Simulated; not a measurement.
# Ni2P2Ag2, r2SCAN +U: a self-consistent calculation at fixed positions

Program: an electronic-structure code (development build), plane waves with its own PAW datasets. The cell is a known structure type with other elements put in, then strained and with its atoms displaced. It was generated, and needn't be a real material.

## Input

Lengths are in Å, energies in eV and positions fractional. Keys for the starting density, mixing and convergence are left out.

```yaml
crystal:
  lattice:
    - [1.963072, 3.371537, -0.01278]
    - [-1.973439, 3.377523, -0.04493]
    - [0.063126, -0.065423, 7.602769]
  atoms:
    - { symbol: Ni, position: [0.066165, 0.933569, 0.010636] }
    - { symbol: Ni, position: [0.971271, 0.05278, 0.467672] }
    - { symbol: P, position: [0.320794, 0.362398, 0.260167] }
    - { symbol: P, position: [0.676245, 0.662266, 0.737415] }
    - { symbol: Ag, position: [0.314811, 0.350805, 0.740368] }
    - { symbol: Ag, position: [0.648497, 0.681621, 0.252655] }
kpoints:
  mp_grid: { grid: [5, 5, 3], shift: [0.5, 0.5, 0.5] }
magnetization:
  spin_polarized: false
scf:
  occupations: { method: fermi_dirac }
  lower_state_search: "off"
hamiltonian:
  pseudopotentials: { kind: paw }
  xc: r2scan
  hubbard:
    projectors: all-electron-ortho-atomic
    sites: [{ species: Ni, l: d, u_eff: 2.79 }]
basis:
  ecutwfc: 500
```

## Result

- Free energy: -28409.7393 eV per cell, -4734.9565 eV per atom (its zero depends on the PAW datasets)
- Energy extrapolated to zero smearing: -28409.6814 eV per cell
- Valence electrons: 84
- k-points at the start of the run: 38
- Spin: not polarised

Electrons near each atom are the smooth valence density's integral over a sphere (radii in Å: Ni 1.38, P 1.39, Ag 1.40). The spheres may overlap, only waves up to 11 Å⁻¹ are summed, and the values aren't ionic charges.

| Atom | Electrons |
|---|---|
| Ni 1 | 17.12 |
| Ni 2 | 17.22 |
| P 3 | 4.92 |
| P 4 | 4.87 |
| Ag 5 | 18.54 |
| Ag 6 | 18.58 |

Eigenvalues of the Hubbard occupation matrices (for one spin):

- Ni 1 3d: 0.81 0.85 0.95 0.95 0.98
- Ni 2 3d: 0.81 0.84 0.95 0.95 0.98

Long-wave Fourier components of the smooth valence density, as its integral over the cell times exp(-iG·r), in electrons:

| h k l | d, Å | Re | Im |
|---|---|---|---|
| 0 0 1 | 7.601 | -1.65 | -4.62 |
| 0 0 2 | 3.801 | -5.38 | 2.60 |
| 0 1 0 | 3.404 | 10.4 | 2.78 |
| 1 0 0 | 3.396 | 11.8 | -4.85 |
| 1 1 0 | 3.374 | 13.1 | -2.18 |
| 0 1 -1 | 3.134 | -18.1 | 16.1 |
| 1 0 1 | 3.107 | 18.8 | -8.61 |
| 1 1 -1 | 3.104 | 20.6 | 5.85 |
| 1 0 -1 | 3.094 | -19.1 | -6.50 |
| 0 1 1 | 3.081 | 18.9 | 4.95 |
| 1 1 1 | 3.065 | -18.4 | -2.60 |
| 0 1 -2 | 2.565 | 33.5 | -3.81 |
| 1 1 -2 | 2.545 | 33.6 | -5.34 |
| 1 0 2 | 2.539 | 31.5 | 1.92 |

This state isn't known to be the ground state.
